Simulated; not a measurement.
# Co3SmB2, PBE: a self-consistent calculation at fixed positions

Program: an electronic-structure code (development build), plane waves with its own PAW datasets. The cell is strained, with displaced atoms. It was generated, and needn't be a real material.

## Input

Lengths are in Å, energies in eV and positions fractional. Keys for the starting density, mixing and convergence are left out.

```yaml
crystal:
  lattice:
    - [5.117487, -0.001948, 0.008837]
    - [-2.56043, 4.430237, -0.004526]
    - [0.00518, -7.2e-05, 3.001073]
  atoms:
    - { symbol: Co, position: [0.504977, 0.01364, 0.499561], spin: 3.0 }
    - { symbol: Co, position: [0.473787, 0.529444, 0.506798], spin: -3.0 }
    - { symbol: Co, position: [0.943861, 0.447315, 0.526467], spin: 3.0 }
    - { symbol: Sm, position: [0.043666, 0.998467, 0.975835], spin: -5.0 }
    - { symbol: B, position: [0.298667, 0.656931, 0.060328] }
    - { symbol: B, position: [0.685548, 0.368709, 0.06527] }
kpoints:
  mp_grid: { grid: [4, 4, 6], shift: [0.0, 0.0, 0.5] }
magnetization:
  spin_polarized: true
scf:
  occupations: { method: fermi_dirac }
hamiltonian:
  pseudopotentials: { kind: paw }
  xc: pbe
basis:
  ecutwfc: 420
```

## Result

- Free energy: -23935.8171 eV per cell, -3989.3029 eV per atom (its zero depends on the PAW datasets)
- Energy extrapolated to zero smearing: -23935.6509 eV per cell
- Valence electrons: 73
- k-points at the start of the run: 48
- Spin: collinear
- Total spin moment of the cell: about -4.7 μB

Electrons near each atom are the smooth valence density's integral over a sphere (radii in Å: Co 1.39, Sm 1.40, B 1.15). The spheres may overlap, only waves up to 11 Å⁻¹ are summed, and the values aren't ionic charges. The spin moments are the program's own, from other spheres that don't overlap.

| Atom | Electrons | Spin moment, μB |
|---|---|---|
| Co 1 | 17.25 | 0.35 |
| Co 2 | 17.27 | 0.43 |
| Co 3 | 17.59 | 0.20 |
| Sm 4 | 14.01 | -5.34 |
| B 5 | 3.03 | -0.01 |
| B 6 | 3.22 | -0.01 |

Long-wave Fourier components of the smooth valence density, as its integral over the cell times exp(-iG·r), in electrons:

| h k l | d, Å | Re | Im |
|---|---|---|---|
| 1 -1 0 | 4.433 | -6.47 | 0.33 |
| 1 0 0 | 4.430 | -5.55 | -0.12 |
| 0 1 0 | 4.429 | -4.56 | -3.01 |
| 0 0 1 | 3.001 | -26.5 | 2.74 |
| 2 -1 0 | 2.559 | -1.10 | -13.2 |
| 1 -2 0 | 2.558 | -1.41 | -12.7 |
| 1 1 0 | 2.557 | 0.07 | -8.19 |
| 1 -1 1 | 2.489 | 17.7 | -5.02 |
| 1 0 1 | 2.488 | 17.8 | -1.64 |
| 0 1 -1 | 2.485 | 15.7 | 3.39 |
| 0 1 1 | 2.484 | 16.8 | 1.98 |
| 1 -1 -1 | 2.482 | 17.5 | -5.13 |
| 1 0 -1 | 2.481 | 18.3 | -6.92 |
| 2 -2 0 | 2.216 | 33.0 | 5.04 |

This state isn't known to be the ground state. An open f shell has many self-consistent states, and a run often ends in a higher one.
